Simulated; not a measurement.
# H4Cr2, PBE: a self-consistent calculation at fixed positions

Program: an electronic-structure code (development build), plane waves with its own PAW datasets. The cell is strained, with displaced atoms. It was generated, and needn't be a real material.

## Input

Lengths are in Å, energies in eV and positions fractional. Keys for the starting density, mixing and convergence are left out.

```yaml
crystal:
  lattice:
    - [-2.022882, 0.017832, 1.90084]
    - [2.002465, 0.032892, 1.880423]
    - [0.01506, 3.940393, 0.050725]
  atoms:
    - { symbol: H, position: [0.004189, 0.524262, 0.260115] }
    - { symbol: H, position: [0.482145, 0.018406, 0.751951] }
    - { symbol: H, position: [0.010007, 0.508818, 0.747062] }
    - { symbol: H, position: [0.506369, 0.003031, 0.247323] }
    - { symbol: Cr, position: [0.023483, 0.984948, 0.991613] }
    - { symbol: Cr, position: [0.508925, 0.487242, 0.489896] }
kpoints:
  mp_grid: { grid: [6, 7, 5], shift: [0.0, 0.5, 0.5] }
magnetization:
  spin_polarized: false
scf:
  occupations: { method: fermi_dirac }
  lower_state_search: "off"
hamiltonian:
  pseudopotentials: { kind: paw }
  xc: pbe
basis:
  ecutwfc: 420
```

## Result

- Free energy: -6817.9602 eV per cell, -1136.3267 eV per atom (its zero depends on the PAW datasets)
- Energy extrapolated to zero smearing: -6817.9043 eV per cell
- Valence electrons: 32
- k-points at the start of the run: 106
- Spin: not polarised

Electrons near each atom are the smooth valence density's integral over a sphere (radii in Å: H 0.66, Cr 1.40). The spheres may overlap, only waves up to 11 Å⁻¹ are summed, and the values aren't ionic charges.

| Atom | Electrons |
|---|---|
| H 1 | 0.85 |
| H 2 | 0.86 |
| H 3 | 0.84 |
| H 4 | 0.85 |
| Cr 5 | 14.53 |
| Cr 6 | 14.55 |

Long-wave Fourier components of the smooth valence density, as the integral over the cell of the density times exp(-iG·r), in electrons:

| h k l | d, Å | Re | Im |
|---|---|---|---|
| 0 0 1 | 3.939 | -0.03 | -0.12 |
| 1 0 0 | 2.770 | -0.08 | -0.93 |
| 0 1 0 | 2.741 | -0.01 | 0.17 |
| 1 0 1 | 2.281 | 15.1 | -0.66 |
| 0 1 1 | 2.276 | 15.1 | 2.19 |
| 1 0 -1 | 2.251 | 14.5 | -2.38 |
| 0 1 -1 | 2.225 | 14.6 | 0.44 |
| 1 -1 0 | 2.013 | 11.3 | -2.68 |
| 0 0 2 | 1.970 | 11.1 | 1.55 |
| 1 1 0 | 1.890 | 10.7 | -0.03 |
| 1 -1 -1 | 1.798 | -0.16 | -0.55 |
| 1 -1 1 | 1.787 | -0.02 | -0.66 |
| 1 1 1 | 1.722 | 0.08 | -0.49 |
| 1 1 -1 | 1.687 | -0.05 | -0.35 |

This state isn't known to be the ground state. Spin polarisation was switched off, and a magnetic state may lie much lower.
